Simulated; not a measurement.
# I4Ca2Ag2, PBE: a self-consistent calculation at fixed positions

Program: an electronic-structure code (development build), plane waves with its own PAW datasets. The cell is a known structure type with other elements put in, at an estimated volume. It was generated, and needn't be a real material.

## Input

Lengths are in Å, energies in eV and positions fractional. Keys for the starting density, mixing and convergence are left out.

```yaml
crystal:
  lattice:
    - [-4.135471, 4.135471, 3.798286]
    - [4.135471, -4.135471, 3.798286]
    - [4.135471, 4.135471, -3.798286]
  atoms:
    - { symbol: I, position: [0.682, 0.182, 0.864] }
    - { symbol: I, position: [0.182, 0.318, 0.5] }
    - { symbol: I, position: [0.318, 0.818, 0.136] }
    - { symbol: I, position: [0.818, 0.682, 0.5] }
    - { symbol: Ca, position: [0.25, 0.25, 0.0] }
    - { symbol: Ca, position: [0.75, 0.75, 0.0] }
    - { symbol: Ag, position: [0.25, 0.75, 0.5] }
    - { symbol: Ag, position: [0.75, 0.25, 0.5] }
kpoints:
  mp_grid: { grid: [3, 3, 3], shift: [0.0, 0.0, 0.0] }
magnetization:
  spin_polarized: false
scf:
  occupations: { method: fermi_dirac }
  lower_state_search: "off"
hamiltonian:
  pseudopotentials: { kind: paw }
  xc: pbe
total_charge: 1
basis:
  ecutwfc: 420
```

## Result

- Free energy: -48880.5907 eV per cell, -6110.0738 eV per atom (its zero depends on the PAW datasets)
- Energy extrapolated to zero smearing: -48880.5491 eV per cell
- Valence electrons: 125
- k-points at the start of the run: 6
- Spin: not polarised

Electrons near each atom are the smooth valence density's integral over a sphere (radii in Å: I 1.40, Ca 1.40, Ag 1.40). The spheres may overlap, only waves up to 11 Å⁻¹ are summed, and the values aren't ionic charges.

| Atom | Electrons |
|---|---|
| I 1 | 15.05 |
| I 2 | 15.05 |
| I 3 | 15.05 |
| I 4 | 15.05 |
| Ca 5 | 8.25 |
| Ca 6 | 8.25 |
| Ag 7 | 17.94 |
| Ag 8 | 17.94 |

Long-wave Fourier components of the smooth valence density, as its integral over the cell times exp(-iG·r), in electrons:

| h k l | d, Å | Re | Im |
|---|---|---|---|
| 0 0 1 | 5.848 | -27.6 | 0.00 |
| 1 -1 0 | 5.848 | -27.6 | 0.00 |
| 1 -1 -1 | 4.136 | 10.9 | 0.00 |
| 1 -1 1 | 4.136 | 10.9 | 0.00 |
| 1 1 -1 | 3.798 | 6.32 | 0.00 |
| 0 1 1 | 3.326 | 30.1 | 0.00 |
| 1 -2 0 | 3.326 | -30.1 | 0.00 |
| 1 -2 1 | 3.326 | 30.1 | 0.00 |
| 2 -1 -1 | 3.326 | -30.1 | 0.00 |
| 0 1 -2 | 3.326 | -30.1 | 0.00 |
| 1 0 1 | 3.326 | -30.1 | 0.00 |
| 1 0 -2 | 3.326 | 30.1 | 0.00 |
| 2 -1 0 | 3.326 | 30.1 | 0.00 |
| 0 2 -1 | 3.185 | 7.60 | 0.00 |

This state isn't known to be the ground state.
